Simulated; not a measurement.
# Lu2Cl2O4H4, PBE: a self-consistent calculation at fixed positions

Program: an electronic-structure code (development build), plane waves with its own PAW datasets. The cell is strained, with displaced atoms. It was generated, and needn't be a real material.

## Input

Lengths are in Å, energies in eV and positions fractional. Keys for the starting density, mixing and convergence are left out.

```yaml
crystal:
  lattice:
    - [6.139089, 0.062877, -0.07546]
    - [0.035723, 3.60723, 0.01469]
    - [-1.751381, 0.009323, 6.133568]
  atoms:
    - { symbol: Lu, position: [0.278021, 0.246508, 0.106443] }
    - { symbol: Lu, position: [0.715964, 0.739297, 0.889256] }
    - { symbol: Cl, position: [0.230344, 0.767399, 0.429315] }
    - { symbol: Cl, position: [0.781857, 0.258227, 0.571745] }
    - { symbol: O, position: [0.102599, 0.758112, 0.911123] }
    - { symbol: O, position: [0.897082, 0.262425, 0.094334] }
    - { symbol: H, position: [0.13707, 0.747657, 0.75707] }
    - { symbol: H, position: [0.869236, 0.240803, 0.244716] }
    - { symbol: O, position: [0.542781, 0.756709, 0.161913] }
    - { symbol: O, position: [0.455314, 0.253932, 0.847553] }
    - { symbol: H, position: [0.637603, 0.745656, 0.301305] }
    - { symbol: H, position: [0.351357, 0.256078, 0.695864] }
kpoints:
  mp_grid: { grid: [3, 5, 3], shift: [0.5, 0.5, 0.0] }
magnetization:
  spin_polarized: false
scf:
  occupations: { method: fermi_dirac }
  lower_state_search: "off"
hamiltonian:
  pseudopotentials: { kind: paw }
  xc: pbe
basis:
  ecutwfc: 420
```

## Result

- Free energy: -33971.1530 eV per cell, -2830.9294 eV per atom (its zero depends on the PAW datasets)
- Energy extrapolated to zero smearing: -33971.1530 eV per cell
- Valence electrons: 92
- k-points at the start of the run: 23
- Spin: not polarised

Electrons near each atom are the smooth valence density's integral over a sphere (radii in Å: Lu 1.40, Cl 1.28, O 0.95, H 0.66). The spheres may overlap, only waves up to 11 Å⁻¹ are summed, and the values aren't ionic charges.

| Atom | Electrons |
|---|---|
| Lu 1 | 22.95 |
| Lu 2 | 22.89 |
| Cl 3 | 6.27 |
| Cl 4 | 6.27 |
| O 5 | 5.83 |
| O 6 | 5.86 |
| H 7 | 0.84 |
| H 8 | 0.92 |
| O 9 | 5.95 |
| O 10 | 5.89 |
| H 11 | 1.21 |
| H 12 | 0.99 |

Long-wave Fourier components of the smooth valence density, as its integral over the cell times exp(-iG·r), in electrons:

| h k l | d, Å | Re | Im |
|---|---|---|---|
| 0 0 1 | 6.111 | 39.0 | 0.12 |
| 1 0 0 | 5.881 | -8.42 | -0.34 |
| 1 0 -1 | 5.016 | 16.6 | -0.26 |
| 1 0 1 | 3.737 | -25.6 | -0.79 |
| 0 1 0 | 3.607 | -0.66 | -0.05 |
| 0 1 1 | 3.118 | -17.0 | -1.68 |
| 1 1 0 | 3.105 | -23.9 | -3.36 |
| 1 0 -2 | 3.099 | 26.6 | -0.10 |
| 0 1 -1 | 3.094 | 15.2 | 0.77 |
| 0 0 2 | 3.056 | 9.99 | 0.21 |
| 1 -1 0 | 3.045 | 23.9 | -1.37 |
| 2 0 -1 | 3.008 | -20.3 | -0.92 |
| 1 1 -1 | 2.944 | -21.1 | -1.14 |
| 2 0 0 | 2.941 | -28.1 | -0.61 |

This state isn't known to be the ground state.
